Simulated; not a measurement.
# Yb4S8Na4, PBE: a self-consistent calculation at fixed positions

Program: an electronic-structure code (development build), plane waves with its own PAW datasets. The cell is a slab in vacuum. It was generated, and needn't be a real material.

## Input

Lengths are in Å, energies in eV and positions fractional. Keys for the starting density, mixing and convergence are left out.

```yaml
crystal:
  lattice:
    - [4.105986, 0.0, 0.0]
    - [-0.030865, -6.863008, 0.0]
    - [0.0, 0.0, 21.719018]
  atoms:
    - { symbol: Yb, position: [0.146225, 0.954099, 0.038327] }
    - { symbol: Yb, position: [0.581584, 0.79222, 0.175916] }
    - { symbol: Yb, position: [0.10466, 0.645371, 0.303591] }
    - { symbol: Yb, position: [0.612414, 0.453995, 0.458243] }
    - { symbol: S, position: [0.144592, 0.590955, 0.102992] }
    - { symbol: S, position: [0.55622, 0.513192, 0.256186] }
    - { symbol: S, position: [0.08662, 0.329375, 0.389918] }
    - { symbol: S, position: [0.668195, 0.187855, 0.538335] }
    - { symbol: S, position: [0.687681, 0.10785, 0.099178] }
    - { symbol: S, position: [0.141279, 0.928234, 0.244757] }
    - { symbol: S, position: [0.540042, 0.734377, 0.385343] }
    - { symbol: S, position: [0.113379, 0.630221, 0.527384] }
    - { symbol: Na, position: [0.649492, 0.491998, 0.024513] }
    - { symbol: Na, position: [0.141416, 0.301529, 0.179363] }
    - { symbol: Na, position: [0.622771, 0.178868, 0.3129] }
    - { symbol: Na, position: [0.177974, 0.966414, 0.460334] }
kpoints:
  mp_grid: { grid: [5, 3, 1], shift: [0.0, 0.0, 0.0] }
magnetization:
  spin_polarized: false
scf:
  occupations: { method: fermi_dirac }
  lower_state_search: "off"
hamiltonian:
  pseudopotentials: { kind: paw }
  xc: pbe
basis:
  ecutwfc: 420
```

## Result

- Free energy: -68359.1911 eV per cell, -4272.4494 eV per atom (its zero depends on the PAW datasets)
- Energy extrapolated to zero smearing: -68358.8147 eV per cell
- Valence electrons: 180
- k-points at the start of the run: 8
- Spin: not polarised

Electrons near each atom are the smooth valence density's integral over a sphere (radii in Å: Yb 1.40, S 1.32, Na 1.40). The spheres may overlap, only waves up to 11 Å⁻¹ are summed, and the values aren't ionic charges.

| Atom | Electrons |
|---|---|
| Yb 1 | 22.07 |
| Yb 2 | 22.12 |
| Yb 3 | 22.42 |
| Yb 4 | 22.11 |
| S 5 | 5.34 |
| S 6 | 5.62 |
| S 7 | 5.35 |
| S 8 | 5.04 |
| S 9 | 5.39 |
| S 10 | 5.55 |
| S 11 | 5.37 |
| S 12 | 5.05 |
| Na 13 | 8.24 |
| Na 14 | 8.32 |
| Na 15 | 8.30 |
| Na 16 | 8.26 |

Long-wave Fourier components of the smooth valence density, as the integral over the cell of the density times exp(-iG·r), in electrons:

| h k l | d, Å | Re | Im |
|---|---|---|---|
| 0 0 1 | 21.719 | -7.78 | -99.5 |
| 0 0 2 | 10.860 | 16.9 | -6.70 |
| 0 0 3 | 7.240 | -7.55 | -21.5 |
| 0 1 0 | 6.863 | -12.3 | 26.4 |
| 0 1 1 | 6.544 | 57.5 | 22.2 |
| 0 1 -1 | 6.544 | 8.01 | 4.55 |
| 0 1 2 | 5.801 | 12.5 | -42.0 |
| 0 1 -2 | 5.801 | -4.07 | 6.44 |
| 0 0 4 | 5.430 | 28.5 | -7.22 |
| 0 1 3 | 4.981 | -3.32 | -1.64 |
| 0 1 -3 | 4.981 | 13.4 | 6.65 |
| 0 0 5 | 4.344 | -6.17 | -24.6 |
| 0 1 4 | 4.258 | 0.09 | -6.95 |
| 0 1 -4 | 4.258 | -6.88 | 11.7 |

This state isn't known to be the ground state.
